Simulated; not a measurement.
# PdCoO2, a composed functional: a self-consistent calculation at fixed positions

Program: an electronic-structure code (development build), plane waves with its own PAW datasets. The cell is strained, with displaced atoms. It was generated, and needn't be a real material.

## Input

Lengths are in Å, energies in eV and positions fractional. Keys for the starting density, mixing and convergence are left out.

```yaml
crystal:
  lattice:
    - [1.39411, 2.402469, 0.009181]
    - [-1.468659, 2.44551, 0.005579]
    - [0.032396, -1.598141, 6.101206]
  atoms:
    - { symbol: Pd, position: [0.995187, 0.989446, 0.993418], spin: 1.0 }
    - { symbol: Co, position: [0.491641, 0.488283, 0.499213], spin: -3.0 }
    - { symbol: O, position: [0.10874, 0.140935, 0.341703] }
    - { symbol: O, position: [0.892548, 0.891465, 0.659126] }
kpoints:
  mp_grid: { grid: [5, 4, 2], shift: [0, 0, 0] }
magnetization:
  spin_polarized: true
scf:
  occupations: { method: fermi_dirac }
hamiltonian:
  pseudopotentials: { kind: paw }
  xc:
    exchange: pbe
    correlation: pbe
    exx: { coeff: 0.264, omega: 0.298 }
basis:
  ecutwfc: 420
```

## Result

The hybrid ran on the mesh above. Its free energy and density were then corrected to a 7×7×3 mesh, by adding the change that a PBE run showed between the two meshes.

- Free energy: -13232.7007 eV per cell, -3308.1752 eV per atom (its zero depends on the PAW datasets)
- Valence electrons: 47
- k-points at the start of the run: 22
- Spin: collinear
- Total spin moment of the cell: about -0.3 μB

Electrons near each atom are the smooth valence density's integral over a sphere (radii in Å: Pd 1.40, Co 1.39, O 0.95). The spheres may overlap, only waves up to 11 Å⁻¹ are summed, and the values aren't ionic charges. The spin moments are the program's own, from other spheres that don't overlap.

| Atom | Electrons | Spin moment, μB |
|---|---|---|
| Pd 1 | 17.25 | -0.23 |
| Co 2 | 18.05 | -0.01 |
| O 3 | 5.78 | -0.01 |
| O 4 | 5.78 | -0.01 |

Long-wave Fourier components of the smooth valence density, as its integral over the cell times exp(-iG·r), in electrons:

| h k l | d, Å | Re | Im |
|---|---|---|---|
| 0 0 1 | 6.106 | -5.59 | 0.60 |
| 0 0 2 | 3.053 | 20.7 | 1.13 |
| 0 1 0 | 2.475 | 3.88 | -0.74 |
| 1 0 0 | 2.413 | 4.22 | -0.32 |
| 0 1 -1 | 2.409 | 21.9 | 0.83 |
| 1 1 -1 | 2.400 | 4.18 | -1.41 |
| 1 0 -1 | 2.348 | 20.6 | 0.41 |
| 1 1 0 | 2.346 | 20.5 | 2.13 |
| 0 1 1 | 2.193 | 12.1 | 2.42 |
| 1 0 1 | 2.153 | 12.0 | 1.22 |
| 1 1 -2 | 2.136 | 11.9 | 1.92 |
| 0 1 -2 | 2.063 | -7.83 | -0.20 |
| 0 0 3 | 2.035 | 4.18 | 0.78 |
| 1 1 1 | 2.027 | -7.49 | 0.38 |

This state isn't known to be the ground state.
